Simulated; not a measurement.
# Pt3Ho, a composed functional: a self-consistent calculation at fixed positions

Program: an electronic-structure code (development build), plane waves with its own PAW datasets. The cell is a known structure type with other elements put in, at an estimated volume. It was generated, and needn't be a real material.

## Input

Lengths are in Å, energies in eV and positions fractional. Keys for the starting density, mixing and convergence are left out.

```yaml
crystal:
  lattice:
    - [4.007468, 0.0, 0.0]
    - [0.0, 4.007468, 0.0]
    - [0.0, 0.0, 4.007468]
  atoms:
    - { symbol: Pt, position: [0.0, 0.5, 0.5] }
    - { symbol: Pt, position: [0.5, 0.0, 0.5] }
    - { symbol: Pt, position: [0.5, 0.5, 0.0] }
    - { symbol: Ho, position: [0.0, 0.0, 0.0] }
kpoints:
  mp_grid: { grid: [5, 5, 5], shift: [0.0, 0.0, 0.0] }
magnetization:
  spin_polarized: false
scf:
  occupations: { method: fermi_dirac }
  lower_state_search: "off"
hamiltonian:
  pseudopotentials: { kind: paw }
  xc: { exchange: { slater: 0.22, pbe: 0.78 }, correlation: lyp }
basis:
  ecutwfc: 420
```

## Result

- Free energy: -48527.6504 eV per cell, -12131.9126 eV per atom (its zero depends on the PAW datasets)
- Energy extrapolated to zero smearing: -48527.2638 eV per cell
- Valence electrons: 75
- k-points at the start of the run: 10
- Spin: not polarised

Electrons near each atom are the smooth valence density's integral over a sphere (radii in Å: Pt 1.40, Ho 1.40). The spheres may overlap, only waves up to 11 Å⁻¹ are summed, and the values aren't ionic charges.

| Atom | Electrons |
|---|---|
| Pt 1 | 17.14 |
| Pt 2 | 17.14 |
| Pt 3 | 17.14 |
| Ho 4 | 19.36 |

Long-wave Fourier components of the smooth valence density, as its integral over the cell times exp(-iG·r), in electrons:

| h k l | d, Å | Re | Im |
|---|---|---|---|
| 0 0 1 | 4.008 | 2.63 | 0.00 |
| 0 1 0 | 4.008 | 2.63 | 0.00 |
| 1 0 0 | 4.008 | 2.63 | 0.00 |
| 0 1 1 | 2.834 | 2.73 | 0.00 |
| 0 1 -1 | 2.834 | 2.73 | 0.00 |
| 1 0 1 | 2.834 | 2.73 | 0.00 |
| 1 0 -1 | 2.834 | 2.73 | 0.00 |
| 1 1 0 | 2.834 | 2.73 | 0.00 |
| 1 -1 0 | 2.834 | 2.73 | 0.00 |
| 1 1 1 | 2.314 | 35.0 | 0.00 |
| 1 1 -1 | 2.314 | 35.0 | 0.00 |
| 1 -1 1 | 2.314 | 35.0 | 0.00 |
| 1 -1 -1 | 2.314 | 35.0 | 0.00 |
| 0 0 2 | 2.004 | 28.5 | 0.00 |

This state isn't known to be the ground state.
